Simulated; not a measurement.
# Sb2Te2I2, r2SCAN: a self-consistent calculation at fixed positions

Program: an electronic-structure code (development build), plane waves with its own PAW datasets. The cell is a slab in vacuum. It was generated, and needn't be a real material.

## Input

Lengths are in Å, energies in eV and positions fractional. Keys for the starting density, mixing and convergence are left out.

```yaml
crystal:
  lattice:
    - [7.479634, 0.0, 0.0]
    - [-1.25827, -4.163951, 0.0]
    - [0.0, 0.0, 23.28129784]
  atoms:
    - { symbol: Sb, position: [0.662762, 0.772337, 0.63490008] }
    - { symbol: Sb, position: [0.56133, 0.654279, 0.47668402] }
    - { symbol: Te, position: [0.313571, 0.086123, 0.423955] }
    - { symbol: Te, position: [0.723967, 0.772149, 0.36509992] }
    - { symbol: I, position: [0.309501, 0.034851, 0.5944596] }
    - { symbol: I, position: [0.884019, 0.370274, 0.51971661] }
kpoints:
  mp_grid: { grid: [3, 4, 1], shift: [0.5, 0.0, 0.0] }
magnetization:
  spin_polarized: false
scf:
  occupations: { method: fermi_dirac, width: 0.037 }
  lower_state_search: "off"
hamiltonian:
  pseudopotentials: { kind: paw }
  xc: r2scan
efield:
  axis: 3
  dipole_correction: true
  amplitude: 0.014
basis:
  ecutwfc: 500
```

## Result

- Free energy: -42040.8534 eV per cell, -7006.8089 eV per atom (its zero depends on the PAW datasets)
- Energy extrapolated to zero smearing: -42040.8248 eV per cell
- Valence electrons: 96
- k-points at the start of the run: 7
- Spin: not polarised

Electrons near each atom are the smooth valence density's integral over a sphere (radii in Å: Sb 1.40, Te 1.40, I 1.40). The spheres may overlap, only waves up to 11 Å⁻¹ are summed, and the values aren't ionic charges.

| Atom | Electrons |
|---|---|
| Sb 1 | 12.69 |
| Sb 2 | 12.84 |
| Te 3 | 13.92 |
| Te 4 | 13.89 |
| I 5 | 14.96 |
| I 6 | 14.99 |

Long-wave Fourier components of the smooth valence density, as its integral over the cell times exp(-iG·r), in electrons:

| h k l | d, Å | Re | Im |
|---|---|---|---|
| 0 0 1 | 23.281 | -79.6 | 1.27 |
| 0 0 2 | 11.641 | 40.8 | -1.46 |
| 0 0 3 | 7.760 | -2.32 | 0.12 |
| 1 0 0 | 7.160 | -21.3 | 13.2 |
| 1 0 1 | 6.844 | 19.8 | -9.07 |
| 1 0 -1 | 6.844 | 12.9 | -7.51 |
| 1 0 2 | 6.099 | -8.65 | -2.41 |
| 1 0 -2 | 6.099 | -0.54 | -0.19 |
| 0 0 4 | 5.820 | -17.0 | 2.42 |
| 1 0 3 | 5.262 | -6.15 | 11.4 |
| 1 0 -3 | 5.262 | -7.87 | -0.99 |
| 0 0 5 | 4.656 | 13.7 | -5.21 |
| 1 0 4 | 4.516 | 17.2 | -9.78 |
| 1 0 -4 | 4.516 | 8.05 | 15.3 |

This state isn't known to be the ground state.
